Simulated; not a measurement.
# Sb2, a composed functional: a self-consistent calculation at fixed positions

Program: an electronic-structure code (development build), plane waves with its own PAW datasets. The cell matches entry 9013495 of the Crystallography Open Database, at 0.972 times its volume per atom.

## Input

Lengths are in Å, energies in eV and positions fractional. Keys for the starting density, mixing and convergence are left out.

```yaml
crystal:
  lattice:
    - [2.13287391, 1.23141156, 3.72167927]
    - [-2.13287391, 1.23141156, 3.72167927]
    - [0.0, -2.46283302, 3.72167927]
  atoms:
    - { symbol: Sb, position: [0.238, 0.238, 0.238] }
    - { symbol: Sb, position: [0.762, 0.762, 0.762] }
kpoints:
  mp_grid: { grid: [5, 5, 5], shift: [0.5, 0.5, 0.5] }
magnetization:
  spin_polarized: false
scf:
  occupations: { method: gaussian, width: 0.0477 }
  lower_state_search: "off"
hamiltonian:
  pseudopotentials: { kind: paw }
  xc: { exchange: r2scan, correlation: pbesol }
basis:
  ecutwfc: 500
```

## Result

- Free energy: -13016.7367 eV per cell, -6508.3683 eV per atom (its zero depends on the PAW datasets)
- Energy extrapolated to zero smearing: -13016.7365 eV per cell
- Valence electrons: 30
- k-points at the start of the run: 19
- Spin: not polarised

Electrons near each atom are the smooth valence density's integral over a sphere (radii in Å: Sb 1.40). The spheres may overlap, only waves up to 11 Å⁻¹ are summed, and the values aren't ionic charges.

| Atom | Electrons |
|---|---|
| Sb 1 | 13.05 |
| Sb 2 | 13.05 |

Long-wave Fourier components of the smooth valence density, as its integral over the cell times exp(-iG·r), in electrons:

| h k l | d, Å | Re | Im |
|---|---|---|---|
| 1 1 1 | 3.722 | -4.64 | 0.00 |
| 0 0 1 | 3.507 | 1.50 | 0.00 |
| 1 0 0 | 3.507 | 1.50 | 0.00 |
| 0 1 0 | 3.507 | 1.50 | 0.00 |
| 0 1 1 | 3.081 | -17.9 | 0.00 |
| 1 0 1 | 3.081 | -17.9 | 0.00 |
| 1 1 0 | 3.081 | -17.9 | 0.00 |
| 1 1 2 | 2.227 | 12.6 | 0.00 |
| 2 1 1 | 2.227 | 12.6 | 0.00 |
| 1 2 1 | 2.227 | 12.6 | 0.00 |
| 1 0 -1 | 2.133 | 12.6 | 0.00 |
| 0 1 -1 | 2.133 | 12.6 | 0.00 |
| 1 -1 0 | 2.133 | 12.6 | 0.00 |
| 2 1 2 | 1.911 | 4.04 | 0.00 |

This state isn't known to be the ground state.
